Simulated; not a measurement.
# Se8Sc4Ge2, PBE: a self-consistent calculation at fixed positions

Program: an electronic-structure code (development build), plane waves with its own PAW datasets. The cell is a known structure type with other elements put in, then strained and with its atoms displaced. It was generated, and needn't be a real material.

## Input

Lengths are in Å, energies in eV and positions fractional. Keys for the starting density, mixing and convergence are left out.

```yaml
crystal:
  lattice:
    - [-9.637527, 0.047538, -0.023412]
    - [0.032803, -4.993648, 3.524402]
    - [-0.015932, 4.970781, 3.491871]
  atoms:
    - { symbol: Se, position: [0.432872, 0.142147, 0.568793] }
    - { symbol: Se, position: [0.561872, 0.55899, 0.139933] }
    - { symbol: Se, position: [0.071076, 0.122916, 0.559165] }
    - { symbol: Se, position: [0.945136, 0.556534, 0.124709] }
    - { symbol: Sc, position: [0.748902, 0.356131, 0.726618] }
    - { symbol: Sc, position: [0.249121, 0.72134, 0.36861] }
    - { symbol: Se, position: [0.740031, 0.83708, 0.731001] }
    - { symbol: Se, position: [0.264732, 0.695679, 0.82102] }
    - { symbol: Ge, position: [0.737148, 0.772264, 0.325947] }
    - { symbol: Ge, position: [0.259312, 0.30927, 0.749443] }
    - { symbol: Se, position: [0.744606, 0.103455, 0.257052] }
    - { symbol: Se, position: [0.248199, 0.252264, 0.115308] }
    - { symbol: Sc, position: [0.99364, 0.007466, 0.978581] }
    - { symbol: Sc, position: [0.485634, 0.016177, 0.006014] }
kpoints:
  mp_grid: { grid: [2, 3, 3], shift: [0.0, 0.0, 0.0] }
magnetization:
  spin_polarized: false
scf:
  occupations: { method: methfessel_paxton, width: 0.027 }
  lower_state_search: "off"
hamiltonian:
  pseudopotentials: { kind: paw }
  xc: pbe
basis:
  ecutwfc: 420
```

## Result

- Free energy: -60895.0663 eV per cell, -4349.6476 eV per atom (its zero depends on the PAW datasets)
- Energy extrapolated to zero smearing: -60895.0666 eV per cell
- Valence electrons: 200
- k-points at the start of the run: 10
- Spin: not polarised

Electrons near each atom are the smooth valence density's integral over a sphere (radii in Å: Se 1.40, Sc 1.40, Ge 1.40). The spheres may overlap, only waves up to 11 Å⁻¹ are summed, and the values aren't ionic charges.

| Atom | Electrons |
|---|---|
| Se 1 | 15.33 |
| Se 2 | 15.18 |
| Se 3 | 15.13 |
| Se 4 | 14.99 |
| Sc 5 | 9.31 |
| Sc 6 | 9.32 |
| Se 7 | 15.11 |
| Se 8 | 15.18 |
| Ge 9 | 13.47 |
| Ge 10 | 13.76 |
| Se 11 | 15.27 |
| Se 12 | 15.18 |
| Sc 13 | 9.29 |
| Sc 14 | 9.37 |

Long-wave Fourier components of the smooth valence density, as its integral over the cell times exp(-iG·r), in electrons:

| h k l | d, Å | Re | Im |
|---|---|---|---|
| 1 0 0 | 9.637 | -4.45 | -2.42 |
| 0 1 0 | 5.754 | 14.3 | -7.00 |
| 0 0 1 | 5.719 | 12.3 | -1.99 |
| 0 1 -1 | 4.982 | -28.4 | -1.16 |
| 1 -1 0 | 4.962 | 24.4 | 8.09 |
| 1 0 1 | 4.922 | 23.5 | -2.61 |
| 1 1 0 | 4.920 | -23.3 | 6.99 |
| 1 0 -1 | 4.915 | -21.6 | -2.22 |
| 2 0 0 | 4.819 | -39.7 | -0.25 |
| 1 -1 1 | 4.443 | -2.27 | 2.13 |
| 1 1 -1 | 4.408 | 0.07 | -1.38 |
| 2 -1 0 | 3.712 | 2.02 | 9.15 |
| 2 0 1 | 3.688 | 4.79 | -7.78 |
| 2 0 -1 | 3.682 | 16.3 | 16.5 |

This state isn't known to be the ground state.
